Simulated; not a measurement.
# Cd4As6Br2, PBE: a self-consistent calculation at fixed positions

Program: an electronic-structure code (development build), plane waves with its own PAW datasets. The cell is a slab in vacuum. It was generated, and needn't be a real material.

## Input

Lengths are in Å, energies in eV and positions fractional. Keys for the starting density, mixing and convergence are left out.

```yaml
crystal:
  lattice:
    - [6.31626, 0.0, 0.0]
    - [1.156395, 7.769507, 0.0]
    - [0.0, 0.0, 17.664919]
  atoms:
    - { symbol: Cd, position: [0.794886, 0.033436, 0.072043] }
    - { symbol: Cd, position: [0.013467, 0.608366, 0.312372] }
    - { symbol: Cd, position: [0.248956, 0.988779, 0.231019] }
    - { symbol: Cd, position: [0.589266, 0.48566, 0.165436] }
    - { symbol: As, position: [0.043318, 0.680916, 0.074681] }
    - { symbol: As, position: [0.15432, 0.193255, 0.045402] }
    - { symbol: As, position: [0.452856, 0.94945, 0.026966] }
    - { symbol: As, position: [0.87428, 0.584359, 0.173135] }
    - { symbol: As, position: [0.271632, 0.285239, 0.174065] }
    - { symbol: As, position: [0.351502, 0.804553, 0.14331] }
    - { symbol: Br, position: [0.802094, 0.0501, 0.224765] }
    - { symbol: Br, position: [0.459818, 0.574698, 0.319625] }
kpoints:
  mp_grid: { grid: [3, 3, 1], shift: [0.5, 0.5, 0.0] }
magnetization:
  spin_polarized: false
scf:
  occupations: { method: fermi_dirac }
  lower_state_search: "off"
hamiltonian:
  pseudopotentials: { kind: paw }
  xc: pbe
basis:
  ecutwfc: 420
```

## Result

- Free energy: -67717.1563 eV per cell, -5643.0964 eV per atom (its zero depends on the PAW datasets)
- Energy extrapolated to zero smearing: -67717.0692 eV per cell
- Valence electrons: 184
- k-points at the start of the run: 5
- Spin: not polarised

Electrons near each atom are the smooth valence density's integral over a sphere (radii in Å: Cd 1.40, As 1.40, Br 1.40). The spheres may overlap, only waves up to 11 Å⁻¹ are summed, and the values aren't ionic charges.

| Atom | Electrons |
|---|---|
| Cd 1 | 18.75 |
| Cd 2 | 18.58 |
| Cd 3 | 19.00 |
| Cd 4 | 19.11 |
| As 5 | 14.01 |
| As 6 | 13.89 |
| As 7 | 14.03 |
| As 8 | 14.63 |
| As 9 | 13.92 |
| As 10 | 14.37 |
| Br 11 | 6.06 |
| Br 12 | 6.01 |

Long-wave Fourier components of the smooth valence density, as the integral over the cell of the density times exp(-iG·r), in electrons:

| h k l | d, Å | Re | Im |
|---|---|---|---|
| 0 0 1 | 17.665 | 85.5 | -127 |
| 0 0 2 | 8.832 | -25.2 | -80.5 |
| 0 1 0 | 7.769 | 5.96 | 18.8 |
| 0 1 1 | 7.112 | 42.6 | 8.91 |
| 0 1 -1 | 7.112 | 9.48 | -12.6 |
| 1 0 0 | 6.247 | 11.3 | -21.9 |
| 1 0 1 | 5.890 | -18.9 | -14.6 |
| 1 0 -1 | 5.890 | 13.9 | 2.71 |
| 0 0 3 | 5.888 | -17.0 | -19.6 |
| 0 1 2 | 5.834 | 26.8 | -21.6 |
| 0 1 -2 | 5.834 | 32.5 | 3.23 |
| 1 1 0 | 5.262 | -16.7 | -9.49 |
| 1 0 2 | 5.101 | -3.45 | 17.4 |
| 1 0 -2 | 5.101 | 1.17 | 1.45 |

This state isn't known to be the ground state.
